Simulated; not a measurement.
# Zn8Ho4, a composed functional: a self-consistent calculation at fixed positions

Program: an electronic-structure code (development build), plane waves with its own PAW datasets. The cell is strained, with displaced atoms. It was generated, and needn't be a real material.

## Input

Lengths are in Å, energies in eV and positions fractional. Keys for the starting density, mixing and convergence are left out.

```yaml
crystal:
  lattice:
    - [2.203725, 3.435171, 3.723892]
    - [4.3887, -6.944453, 0.079642]
    - [2.208492, 3.524198, -3.809133]
  atoms:
    - { symbol: Zn, position: [0.654418, 0.461851, 0.407597] }
    - { symbol: Zn, position: [0.142947, 0.969188, 0.80638] }
    - { symbol: Zn, position: [0.877483, 0.273037, 0.621439] }
    - { symbol: Zn, position: [0.32849, 0.747903, 0.057222] }
    - { symbol: Zn, position: [0.796482, 0.04568, 0.159322] }
    - { symbol: Zn, position: [0.277346, 0.526643, 0.669962] }
    - { symbol: Zn, position: [0.619897, 0.22487, 0.900413] }
    - { symbol: Zn, position: [0.125444, 0.679243, 0.498584] }
    - { symbol: Ho, position: [0.163878, 0.378695, 0.078367] }
    - { symbol: Ho, position: [0.55381, 0.860859, 0.59744] }
    - { symbol: Ho, position: [0.317365, 0.088592, 0.417357] }
    - { symbol: Ho, position: [0.794955, 0.603842, 0.91049] }
kpoints:
  mp_grid: { grid: [4, 3, 4], shift: [0.0, 0.5, 0.0] }
magnetization:
  spin_polarized: false
scf:
  occupations: { method: fermi_dirac }
  lower_state_search: "off"
hamiltonian:
  pseudopotentials: { kind: paw }
  xc:
    exchange: { pbe: { weight: 1.0, kappa: 0.762, mu: 0.1998 } }
    correlation: { pbe: { weight: 1.0, beta: 0.0787 } }
basis:
  ecutwfc: 420
```

## Result

- Free energy: -71599.4884 eV per cell, -5966.6240 eV per atom (its zero depends on the PAW datasets)
- Energy extrapolated to zero smearing: -71598.1744 eV per cell
- Valence electrons: 180
- k-points at the start of the run: 26
- Spin: not polarised

Electrons near each atom are the smooth valence density's integral over a sphere (radii in Å: Zn 1.40, Ho 1.40). The spheres may overlap, only waves up to 11 Å⁻¹ are summed, and the values aren't ionic charges.

| Atom | Electrons |
|---|---|
| Zn 1 | 11.31 |
| Zn 2 | 11.44 |
| Zn 3 | 11.68 |
| Zn 4 | 11.45 |
| Zn 5 | 11.25 |
| Zn 6 | 11.79 |
| Zn 7 | 11.62 |
| Zn 8 | 11.77 |
| Ho 9 | 18.99 |
| Ho 10 | 19.17 |
| Ho 11 | 19.03 |
| Ho 12 | 19.01 |

Long-wave Fourier components of the smooth valence density, as its integral over the cell times exp(-iG·r), in electrons:

| h k l | d, Å | Re | Im |
|---|---|---|---|
| 0 1 0 | 7.425 | -5.54 | 0.34 |
| 0 0 1 | 5.332 | -3.62 | 16.7 |
| 1 0 0 | 5.260 | -5.82 | -10.6 |
| 0 1 -1 | 5.169 | -1.96 | -0.23 |
| 1 -1 0 | 5.048 | -20.6 | 3.25 |
| 1 -1 1 | 4.106 | 12.8 | -0.94 |
| 0 1 1 | 3.801 | -25.9 | -8.55 |
| 1 1 0 | 3.797 | -8.79 | -12.8 |
| 1 0 -1 | 3.766 | 24.3 | 8.52 |
| 1 0 1 | 3.724 | 7.12 | 8.82 |
| 0 2 0 | 3.712 | 9.49 | -6.21 |
| 0 2 -1 | 3.628 | -3.94 | 6.12 |
| 1 -2 0 | 3.567 | -2.52 | 2.10 |
| 1 -2 1 | 3.475 | -5.74 | -2.35 |

This state isn't known to be the ground state.
